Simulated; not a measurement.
# PrFeGe3, r2SCAN +U: a self-consistent calculation at fixed positions

Program: an electronic-structure code (development build), plane waves with its own PAW datasets. The cell is a known structure type with other elements put in, at an estimated volume. It was generated, and needn't be a real material.

## Input

Lengths are in Å, energies in eV and positions fractional. Keys for the starting density, mixing and convergence are left out.

```yaml
crystal:
  lattice:
    - [0.0, 4.385212, 0.0]
    - [4.385212, 0.0, 0.0]
    - [2.192606, 2.192606, -5.008242]
  atoms:
    - { symbol: Pr, position: [0.0, 0.0, 0.0], spin: 2.0 }
    - { symbol: Fe, position: [0.6636, 0.6636, 0.6728], spin: -4.0 }
    - { symbol: Ge, position: [0.43307, 0.43307, 0.13386] }
    - { symbol: Ge, position: [0.75686, 0.25686, 0.48628] }
    - { symbol: Ge, position: [0.25686, 0.75686, 0.48628] }
kpoints:
  mp_grid: { grid: [5, 5, 4], shift: [0.0, 0.0, 0.0] }
magnetization:
  spin_polarized: true
  magnetic_field: -6.84
scf:
  occupations: { method: fermi_dirac }
hamiltonian:
  pseudopotentials: { kind: paw }
  xc: r2scan
  hubbard:
    projectors: atomic
    sites:
      - { species: Fe, l: d, u_eff: 1.28 }
      - { species: Pr, l: f, u_eff: 2.27 }
basis:
  ecutwfc: 500
```

## Result

- Free energy: -24344.1482 eV per cell, -4868.8296 eV per atom (its zero depends on the PAW datasets)
- Energy extrapolated to zero smearing: -24344.1173 eV per cell
- Valence electrons: 71
- k-points at the start of the run: 51 (the crystal's symmetry wasn't imposed)
- Spin: collinear
- Total spin moment of the cell: about -0.8 μB

Electrons near each atom are the smooth valence density's integral over a sphere (radii in Å: Pr 1.40, Fe 1.40, Ge 1.40). The spheres may overlap, only waves up to 11 Å⁻¹ are summed, and the values aren't ionic charges. The spin moments are the program's own, from other spheres that don't overlap.

| Atom | Electrons | Spin moment, μB |
|---|---|---|
| Pr 1 | 10.42 | -2.20 |
| Fe 2 | 15.92 | 2.00 |
| Ge 3 | 13.06 | -0.08 |
| Ge 4 | 13.04 | -0.05 |
| Ge 5 | 13.04 | -0.05 |

Long-wave Fourier components of the smooth valence density, as its integral over the cell times exp(-iG·r), in electrons:

| h k l | d, Å | Re | Im |
|---|---|---|---|
| 0 0 1 | 5.008 | -13.2 | 1.41 |
| 0 1 0 | 4.017 | -9.23 | 6.76 |
| 0 1 1 | 4.017 | -9.24 | -6.76 |
| 1 0 0 | 4.017 | -9.24 | 6.77 |
| 1 0 1 | 4.017 | -9.24 | -6.76 |
| 1 1 1 | 3.101 | 7.62 | 0.00 |
| 1 -1 0 | 3.101 | 7.62 | 0.00 |
| 0 1 2 | 2.656 | 12.4 | 7.98 |
| 0 1 -1 | 2.656 | 12.4 | -7.98 |
| 1 0 2 | 2.656 | 12.5 | 7.98 |
| 1 0 -1 | 2.656 | 12.4 | -7.98 |
| 1 1 0 | 2.636 | 23.4 | -4.19 |
| 1 1 2 | 2.636 | 23.4 | 4.19 |
| 1 -1 1 | 2.636 | 23.4 | 4.19 |

This state isn't known to be the ground state. An open f shell has many self-consistent states, and a run often ends in a higher one.
